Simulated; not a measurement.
# Ba2F2Zn2Sb2, a composed functional: a self-consistent calculation at fixed positions

Program: an electronic-structure code (development build), plane waves with its own PAW datasets. The cell is strained, with displaced atoms. It was generated, and needn't be a real material.

## Input

Lengths are in Å, energies in eV and positions fractional. Keys for the starting density, mixing and convergence are left out.

```yaml
crystal:
  lattice:
    - [4.376134, -0.03597, -0.052185]
    - [-0.03597, 4.397822, -0.013221]
    - [-0.114978, -0.029128, 9.992944]
  atoms:
    - { symbol: Ba, position: [0.755629, 0.75198, 0.346283] }
    - { symbol: Ba, position: [0.251594, 0.23972, 0.648948] }
    - { symbol: F, position: [0.246986, 0.753474, 0.504436] }
    - { symbol: F, position: [0.750919, 0.253783, 0.500542] }
    - { symbol: Zn, position: [0.238853, 0.74661, 0.994811] }
    - { symbol: Zn, position: [0.762438, 0.237088, 0.000348] }
    - { symbol: Sb, position: [0.254355, 0.248995, 0.165975] }
    - { symbol: Sb, position: [0.75129, 0.737915, 0.834681] }
kpoints:
  mp_grid: { grid: [4, 4, 2], shift: [0.5, 0.5, 0.0] }
magnetization:
  spin_polarized: false
scf:
  occupations: { method: cold, width: 0.0104 }
  lower_state_search: "off"
hamiltonian:
  pseudopotentials: { kind: paw }
  xc: { exchange: r2scan, correlation: pbesol }
basis:
  ecutwfc: 500
```

## Result

- Free energy: -33260.3913 eV per cell, -4157.5489 eV per atom (its zero depends on the PAW datasets)
- Energy extrapolated to zero smearing: -33260.3913 eV per cell
- Valence electrons: 88
- k-points at the start of the run: 16
- Spin: not polarised

Electrons near each atom are the smooth valence density's integral over a sphere (radii in Å: Ba 1.40, F 0.96, Zn 1.40, Sb 1.40). The spheres may overlap, only waves up to 11 Å⁻¹ are summed, and the values aren't ionic charges.

| Atom | Electrons |
|---|---|
| Ba 1 | 7.34 |
| Ba 2 | 7.35 |
| F 3 | 6.75 |
| F 4 | 6.75 |
| Zn 5 | 11.19 |
| Zn 6 | 11.18 |
| Sb 7 | 13.24 |
| Sb 8 | 13.26 |

Long-wave Fourier components of the smooth valence density, as its integral over the cell times exp(-iG·r), in electrons:

| h k l | d, Å | Re | Im |
|---|---|---|---|
| 0 0 1 | 9.991 | 13.4 | 0.38 |
| 0 0 2 | 4.995 | 17.5 | 0.12 |
| 0 1 0 | 4.397 | 0.22 | 0.00 |
| 1 0 0 | 4.375 | 1.54 | -0.01 |
| 1 0 -1 | 4.043 | 11.2 | 0.00 |
| 0 1 -1 | 4.034 | 11.0 | 0.75 |
| 0 1 1 | 4.016 | -11.1 | -0.40 |
| 1 0 1 | 3.973 | -8.98 | 0.34 |
| 0 0 3 | 3.330 | -5.55 | 1.84 |
| 1 0 -2 | 3.330 | 25.8 | -0.64 |
| 0 1 -2 | 3.311 | 25.5 | 0.77 |
| 0 1 2 | 3.291 | -23.9 | -1.05 |
| 1 0 2 | 3.253 | -22.2 | 0.37 |
| 1 -1 0 | 3.127 | -2.72 | -0.83 |

This state isn't known to be the ground state.
